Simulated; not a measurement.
# Na2N4P2, PBE with spin-orbit coupling: a self-consistent calculation at fixed positions

Program: an electronic-structure code (development build), plane waves with its own PAW datasets. The cell matches entry 1537232 of the Crystallography Open Database, at 0.963 times its volume per atom.

## Input

Lengths are in Å, energies in eV and positions fractional. Keys for the starting density, mixing and convergence are left out.

```yaml
crystal:
  lattice:
    - [-2.45463819, 2.45463819, 3.44392832]
    - [2.45463819, -2.45463819, 3.44392832]
    - [2.45463819, 2.45463819, -3.44392832]
  atoms:
    - { symbol: Na, position: [0.5, 0.5, 0.0] }
    - { symbol: Na, position: [0.25, 0.75, 0.5] }
    - { symbol: "N", position: [0.375, 0.2489, 0.3739] }
    - { symbol: "N", position: [0.7511, 0.125, 0.1261] }
    - { symbol: "N", position: [0.875, 0.0011, 0.6261] }
    - { symbol: "N", position: [0.9989, 0.625, 0.8739] }
    - { symbol: P, position: [0.0, 0.0, 0.0] }
    - { symbol: P, position: [0.75, 0.25, 0.5] }
kpoints:
  mp_grid: { grid: [5, 5, 5], shift: [0.5, 0.5, 0.5] }
magnetization:
  noncollinear: true
  spin_orbit: true
scf:
  occupations: { method: fermi_dirac, width: 0.0227 }
hamiltonian:
  pseudopotentials: { kind: paw_fr }
  xc: pbe
total_charge: 2
basis:
  ecutwfc: 420
```

## Result

- Free energy: -6039.0836 eV per cell, -754.8854 eV per atom (its zero depends on the PAW datasets)
- Energy extrapolated to zero smearing: -6039.0747 eV per cell
- Valence electrons: 46
- k-points at the start of the run: 18
- Spin: spinor wavefunctions, with every site's spin moment under 0.01 μB

Electrons near each atom are the smooth valence density's integral over a sphere (radii in Å: Na 1.40, N 1.02, P 1.39). The spheres may overlap, only waves up to 11 Å⁻¹ are summed, and the values aren't ionic charges.

| Atom | Electrons |
|---|---|
| Na 1 | 8.38 |
| Na 2 | 8.38 |
| N 3 | 5.19 |
| N 4 | 5.19 |
| N 5 | 5.19 |
| N 6 | 5.19 |
| P 7 | 7.73 |
| P 8 | 7.73 |

Long-wave Fourier components of the smooth valence density, as its integral over the cell times exp(-iG·r), in electrons:

| h k l | d, Å | Re | Im |
|---|---|---|---|
| 0 1 0 | 3.998 | -0.81 | 0.81 |
| 0 1 -1 | 3.998 | -0.81 | -0.81 |
| 1 0 0 | 3.998 | -0.81 | -0.81 |
| 1 0 -1 | 3.998 | -0.81 | 0.81 |
| 1 -1 1 | 2.455 | 8.42 | 0.00 |
| 1 -1 -1 | 2.455 | 8.42 | 0.00 |
| 0 2 -1 | 2.445 | 13.9 | -7.96 |
| 1 1 0 | 2.445 | 13.9 | 7.96 |
| 1 1 -2 | 2.445 | 13.9 | 7.96 |
| 2 0 -1 | 2.445 | 13.9 | -7.96 |
| 0 1 1 | 2.092 | -10.5 | -4.16 |
| 0 1 -2 | 2.092 | -4.16 | 10.5 |
| 1 0 1 | 2.092 | -4.16 | 10.5 |
| 1 0 -2 | 2.092 | -10.5 | -4.16 |

A later search on this cell and these settings reached a state 28 meV per atom lower, so the state above isn't the ground state.
